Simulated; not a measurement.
# LaSbTe, HSE06: a self-consistent calculation at fixed positions

Program: an electronic-structure code (development build), plane waves with its own PAW datasets. The cell is a crystal's, with a point defect. It was generated, and needn't be a real material.

## Input

Lengths are in Å, energies in eV and positions fractional. Keys for the starting density, mixing and convergence are left out.

```yaml
crystal:
  lattice:
    - [-0.09914, 3.67298, 3.810739]
    - [3.565199, -0.124827, 3.836427]
    - [3.649561, 3.78303, -0.20919]
  atoms:
    - { symbol: La, position: [0.022513, 0.989039, 0.992617] }
    - { symbol: Sb, position: [0.512156, 0.494381, 0.457541] }
    - { symbol: Te, position: [0.279064, 0.219885, 0.268154] }
kpoints:
  mp_grid: { grid: [3, 3, 2], shift: [0, 0, 0] }
magnetization:
  spin_polarized: false
scf:
  occupations: { method: fermi_dirac, width: 0.015 }
hamiltonian:
  pseudopotentials: { kind: paw }
  xc: hse06
basis:
  ecutwfc: 420
```

## Result

The hybrid ran on the mesh above. Its free energy and density were then corrected to a 4×4×4 mesh, by adding the change that a PBE run showed between the two meshes.

- Free energy: -19729.5170 eV per cell, -6576.5057 eV per atom (its zero depends on the PAW datasets)
- Valence electrons: 42
- k-points at the start of the run: 10
- Spin: not polarised

Electrons near each atom are the smooth valence density's integral over a sphere (radii in Å: La 1.40, Sb 1.40, Te 1.40). The spheres may overlap, only waves up to 11 Å⁻¹ are summed, and the values aren't ionic charges.

| Atom | Electrons |
|---|---|
| La 1 | 8.08 |
| Sb 2 | 13.01 |
| Te 3 | 14.17 |

Long-wave Fourier components of the smooth valence density, as the integral over the cell of the density times exp(-iG·r), in electrons:

| h k l | d, Å | Re | Im |
|---|---|---|---|
| 0 0 1 | 4.521 | -5.99 | -15.1 |
| 0 1 0 | 4.391 | -2.75 | -11.9 |
| 1 0 0 | 4.361 | -7.25 | -12.0 |
| 1 1 1 | 4.210 | -3.51 | 9.17 |
| 1 1 0 | 3.919 | 4.99 | -0.93 |
| 1 0 1 | 3.785 | 5.02 | 4.76 |
| 0 1 1 | 3.654 | 4.00 | 2.82 |
| 0 1 -1 | 2.810 | 20.0 | 0.82 |
| 1 0 -1 | 2.740 | 19.5 | -3.93 |
| 2 1 1 | 2.643 | 18.9 | -1.74 |
| 1 -1 0 | 2.637 | 18.5 | -4.54 |
| 1 1 2 | 2.621 | 17.9 | 1.94 |
| 1 2 1 | 2.610 | 18.8 | 2.84 |
| 1 1 -1 | 2.414 | -3.42 | -5.51 |

This state isn't known to be the ground state.
